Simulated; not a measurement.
# Se8Co6, a composed functional: a self-consistent calculation at fixed positions

Program: an electronic-structure code (development build), plane waves with its own PAW datasets. The cell is a slab in vacuum. It was generated, and needn't be a real material.

## Input

Lengths are in Å, energies in eV and positions fractional. Keys for the starting density, mixing and convergence are left out.

```yaml
crystal:
  lattice:
    - [6.268012, 0.0, 0.0]
    - [-1.038904, -3.45726, 0.0]
    - [0.0, 0.0, 24.155439]
  atoms:
    - { symbol: Se, position: [0.850625, 0.90478, 0.198041] }
    - { symbol: Se, position: [0.330405, 0.195959, 0.421354] }
    - { symbol: Se, position: [0.29212, 0.625845, 0.176103] }
    - { symbol: Se, position: [0.805081, 0.851097, 0.402921] }
    - { symbol: Se, position: [0.606724, 0.249974, 0.091918] }
    - { symbol: Se, position: [0.089609, 0.52865, 0.307334] }
    - { symbol: Se, position: [0.024295, 0.945936, 0.06854] }
    - { symbol: Se, position: [0.5467, 0.24453, 0.288294] }
    - { symbol: Co, position: [0.295157, 0.667411, 0.077908] }
    - { symbol: Co, position: [0.843095, 0.918, 0.301359] }
    - { symbol: Co, position: [0.701989, 0.804982, 0.024745] }
    - { symbol: Co, position: [0.222045, 0.06157, 0.234] }
    - { symbol: Co, position: [0.952436, 0.458915, 0.139531] }
    - { symbol: Co, position: [0.458373, 0.700287, 0.361992] }
kpoints:
  mp_grid: { grid: [3, 5, 1], shift: [0.0, 0.5, 0.0] }
magnetization:
  spin_polarized: false
scf:
  occupations: { method: cold, width: 0.0178 }
  lower_state_search: "off"
hamiltonian:
  pseudopotentials: { kind: paw }
  xc: { exchange: pbe, correlation: lda }
basis:
  ecutwfc: 420
```

## Result

- Free energy: -74989.0902 eV per cell, -5356.3636 eV per atom (its zero depends on the PAW datasets)
- Energy extrapolated to zero smearing: -74989.0898 eV per cell
- Valence electrons: 230
- k-points at the start of the run: 8
- Spin: not polarised

Electrons near each atom are the smooth valence density's integral over a sphere (radii in Å: Se 1.40, Co 1.39). The spheres may overlap, only waves up to 11 Å⁻¹ are summed, and the values aren't ionic charges.

| Atom | Electrons |
|---|---|
| Se 1 | 15.17 |
| Se 2 | 14.88 |
| Se 3 | 15.33 |
| Se 4 | 14.86 |
| Se 5 | 15.11 |
| Se 6 | 15.13 |
| Se 7 | 15.34 |
| Se 8 | 15.13 |
| Co 9 | 16.76 |
| Co 10 | 16.86 |
| Co 11 | 16.50 |
| Co 12 | 16.97 |
| Co 13 | 17.17 |
| Co 14 | 16.81 |

Long-wave Fourier components of the smooth valence density, as the integral over the cell of the density times exp(-iG·r), in electrons:

| h k l | d, Å | Re | Im |
|---|---|---|---|
| 0 0 1 | 24.155 | 31.3 | -161 |
| 0 0 2 | 12.078 | -27.0 | -15.0 |
| 0 0 3 | 8.052 | 24.5 | -44.4 |
| 0 0 4 | 6.039 | -22.6 | -32.6 |
| 1 0 0 | 6.003 | 6.17 | -0.06 |
| 1 0 1 | 5.826 | 7.96 | -3.99 |
| 1 0 -1 | 5.826 | 20.0 | 16.0 |
| 1 0 2 | 5.375 | -22.0 | -10.5 |
| 1 0 -2 | 5.375 | -8.48 | 32.7 |
| 0 0 5 | 4.831 | -6.73 | -20.6 |
| 1 0 3 | 4.813 | -14.8 | 34.1 |
| 1 0 -3 | 4.813 | -20.5 | 8.14 |
| 1 0 4 | 4.257 | 18.6 | 8.18 |
| 1 0 -4 | 4.257 | -10.2 | -0.62 |

This state isn't known to be the ground state. Spin polarisation was switched off, and a magnetic state may lie much lower.
